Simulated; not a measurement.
# Sb4, PBE: a self-consistent calculation at fixed positions

Program: an electronic-structure code (development build), plane waves with its own PAW datasets. The cell is a known structure type with other elements put in, then strained and with its atoms displaced. It was generated, and needn't be a real material.

## Input

Lengths are in Å, energies in eV and positions fractional. Keys for the starting density, mixing and convergence are left out.

```yaml
crystal:
  lattice:
    - [2.51034, 1.734698, -0.029773]
    - [2.426492, -1.611807, 0.014464]
    - [0.024042, 0.101825, -7.532419]
  atoms:
    - { symbol: Sb, position: [0.146151, 0.806679, 0.879088] }
    - { symbol: Sb, position: [0.307113, 0.687265, 0.370681] }
    - { symbol: Sb, position: [0.802504, 0.187752, 0.127592] }
    - { symbol: Sb, position: [0.684607, 0.310497, 0.626652] }
kpoints:
  mp_grid: { grid: [6, 7, 3], shift: [0.5, 0.0, 0.5] }
magnetization:
  spin_polarized: false
scf:
  occupations: { method: fermi_dirac }
  lower_state_search: "off"
hamiltonian:
  pseudopotentials: { kind: paw }
  xc: pbe
basis:
  ecutwfc: 420
```

## Result

- Free energy: -25922.0882 eV per cell, -6480.5220 eV per atom (its zero depends on the PAW datasets)
- Energy extrapolated to zero smearing: -25922.0604 eV per cell
- Valence electrons: 60
- k-points at the start of the run: 63
- Spin: not polarised

Electrons near each atom are the smooth valence density's integral over a sphere (radii in Å: Sb 1.40). The spheres may overlap, only waves up to 11 Å⁻¹ are summed, and the values aren't ionic charges.

| Atom | Electrons |
|---|---|
| Sb 1 | 14.12 |
| Sb 2 | 14.06 |
| Sb 3 | 14.19 |
| Sb 4 | 13.99 |

Long-wave Fourier components of the smooth valence density, as its integral over the cell times exp(-iG·r), in electrons:

| h k l | d, Å | Re | Im |
|---|---|---|---|
| 0 0 1 | 7.530 | 0.45 | -0.56 |
| 0 0 2 | 3.765 | -0.57 | -0.02 |
| 1 0 0 | 2.833 | 1.53 | 1.12 |
| 0 1 0 | 2.705 | -0.20 | 0.06 |
| 1 0 1 | 2.674 | 8.67 | 1.92 |
| 1 0 -1 | 2.630 | 10.2 | -0.56 |
| 0 1 -1 | 2.561 | 7.85 | 0.55 |
| 0 1 1 | 2.531 | 8.13 | 0.24 |
| 0 0 3 | 2.510 | 0.76 | 0.94 |
| 1 1 0 | 2.466 | 29.4 | 3.11 |
| 1 1 1 | 2.347 | -1.06 | 0.97 |
| 1 1 -1 | 2.340 | 1.10 | 1.96 |
| 1 0 2 | 2.292 | 24.9 | 2.00 |
| 1 0 -2 | 2.237 | -23.6 | -2.47 |

This state isn't known to be the ground state.
